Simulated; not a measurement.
# Pb2Ag2Br2CO, PBE: a self-consistent calculation at fixed positions

Program: an electronic-structure code (development build), plane waves with its own PAW datasets. The cell is a crystal's, with a point defect. It was generated, and needn't be a real material.

## Input

Lengths are in Å, energies in eV and positions fractional. Keys for the starting density, mixing and convergence are left out.

```yaml
crystal:
  lattice:
    - [3.95314, 0.015331, -0.023766]
    - [0.015331, 4.044185, 0.057793]
    - [-0.066086, 0.160704, 11.178688]
  atoms:
    - { symbol: Pb, position: [0.17385, 0.30589, 0.910431] }
    - { symbol: Pb, position: [0.668803, 0.695381, 0.124396] }
    - { symbol: Ag, position: [0.235267, 0.238857, 0.344752] }
    - { symbol: Ag, position: [0.79359, 0.758429, 0.64268] }
    - { symbol: Br, position: [0.215742, 0.249993, 0.586635] }
    - { symbol: Br, position: [0.757266, 0.70811, 0.390563] }
    - { symbol: C, position: [0.789665, 0.177336, 0.97901] }
    - { symbol: O, position: [0.228309, 0.831528, 0.976802] }
kpoints:
  mp_grid: { grid: [5, 5, 2], shift: [0.0, 0.0, 0.0] }
magnetization:
  spin_polarized: false
scf:
  occupations: { method: gaussian, width: 0.1302 }
  lower_state_search: "off"
hamiltonian:
  pseudopotentials: { kind: paw }
  xc: pbe
basis:
  ecutwfc: 420
```

## Result

- Free energy: -45370.1971 eV per cell, -5671.2746 eV per atom (its zero depends on the PAW datasets)
- Energy extrapolated to zero smearing: -45370.1897 eV per cell
- Valence electrons: 90
- k-points at the start of the run: 26
- Spin: not polarised

Electrons near each atom are the smooth valence density's integral over a sphere (radii in Å: Pb 1.40, Ag 1.40, Br 1.40, C 1.06, O 0.95). The spheres may overlap, only waves up to 11 Å⁻¹ are summed, and the values aren't ionic charges.

| Atom | Electrons |
|---|---|
| Pb 1 | 12.63 |
| Pb 2 | 11.90 |
| Ag 3 | 17.91 |
| Ag 4 | 17.87 |
| Br 5 | 6.11 |
| Br 6 | 6.12 |
| C 7 | 3.79 |
| O 8 | 5.63 |

Long-wave Fourier components of the smooth valence density, as its integral over the cell times exp(-iG·r), in electrons:

| h k l | d, Å | Re | Im |
|---|---|---|---|
| 0 0 1 | 11.175 | -2.19 | -2.50 |
| 0 0 2 | 5.587 | 7.43 | 1.19 |
| 0 1 0 | 4.043 | -1.94 | 1.64 |
| 1 0 0 | 3.953 | 7.56 | -2.63 |
| 0 1 1 | 3.837 | -9.77 | 1.55 |
| 0 1 -1 | 3.767 | 7.03 | -1.28 |
| 1 0 -1 | 3.741 | 5.60 | -11.4 |
| 0 0 3 | 3.725 | 28.9 | 9.48 |
| 1 0 1 | 3.712 | -10.3 | 4.12 |
| 0 1 2 | 3.321 | 35.0 | 0.04 |
| 1 0 -2 | 3.245 | -31.1 | -8.47 |
| 0 1 -2 | 3.232 | -31.6 | -0.79 |
| 1 0 2 | 3.209 | 34.7 | 0.93 |
| 1 1 0 | 2.838 | -33.9 | -6.39 |

This state isn't known to be the ground state.
